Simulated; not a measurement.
# KRh2P2, revPBE0: a self-consistent calculation at fixed positions

Program: an electronic-structure code (development build), plane waves with its own PAW datasets. The cell is strained, with displaced atoms. It was generated, and needn't be a real material.

## Input

Lengths are in Å, energies in eV and positions fractional. Keys for the starting density, mixing and convergence are left out.

```yaml
crystal:
  lattice:
    - [-0.02472, 3.855717, 0.002078]
    - [3.856107, -0.02472, 0.007331]
    - [1.903438, 1.912024, -6.330639]
  atoms:
    - { symbol: K, position: [0.978834, 0.116037, 0.998176] }
    - { symbol: Rh, position: [0.743918, 0.18717, 0.490906] }
    - { symbol: Rh, position: [0.285298, 0.678388, 0.500527] }
    - { symbol: P, position: [0.301291, 0.289578, 0.34092] }
    - { symbol: P, position: [0.579723, 0.635523, 0.720931] }
kpoints:
  mp_grid: { grid: [3, 3, 2], shift: [0, 0, 0] }
magnetization:
  spin_polarized: false
scf:
  occupations: { method: fermi_dirac }
hamiltonian:
  pseudopotentials: { kind: paw }
  xc: revpbe0
basis:
  ecutwfc: 420
```

## Result

The hybrid ran on the mesh above. Its free energy and density were then corrected to a 5×5×3 mesh, by adding the change that a revPBE run showed between the two meshes.

- Free energy: -15875.9415 eV per cell, -3175.1883 eV per atom (its zero depends on the PAW datasets)
- Valence electrons: 53
- k-points at the start of the run: 10
- Spin: not polarised

Electrons near each atom are the smooth valence density's integral over a sphere (radii in Å: K 1.40, Rh 1.40, P 1.39). The spheres may overlap, only waves up to 11 Å⁻¹ are summed, and the values aren't ionic charges.

| Atom | Electrons |
|---|---|
| K 1 | 7.91 |
| Rh 2 | 16.98 |
| Rh 3 | 17.05 |
| P 4 | 5.85 |
| P 5 | 5.07 |

Long-wave Fourier components of the smooth valence density, as its integral over the cell times exp(-iG·r), in electrons:

| h k l | d, Å | Re | Im |
|---|---|---|---|
| 0 0 1 | 6.335 | -25.6 | -0.15 |
| 0 1 0 | 3.693 | 1.47 | -4.83 |
| 1 0 0 | 3.690 | -0.40 | -0.10 |
| 1 0 1 | 3.687 | 7.41 | 0.18 |
| 0 1 1 | 3.685 | 1.09 | -4.14 |
| 0 0 2 | 3.168 | 24.7 | 2.45 |
| 0 1 -1 | 2.853 | 7.41 | -1.48 |
| 1 0 -1 | 2.849 | 9.23 | 1.90 |
| 1 0 2 | 2.846 | 3.83 | 0.84 |
| 0 1 2 | 2.842 | 7.06 | -3.25 |
| 1 -1 0 | 2.744 | -11.2 | 13.6 |
| 1 1 1 | 2.709 | -11.8 | -8.20 |
| 1 -1 1 | 2.520 | 17.2 | -5.15 |
| 1 -1 -1 | 2.516 | 17.8 | -6.24 |

This state isn't known to be the ground state.
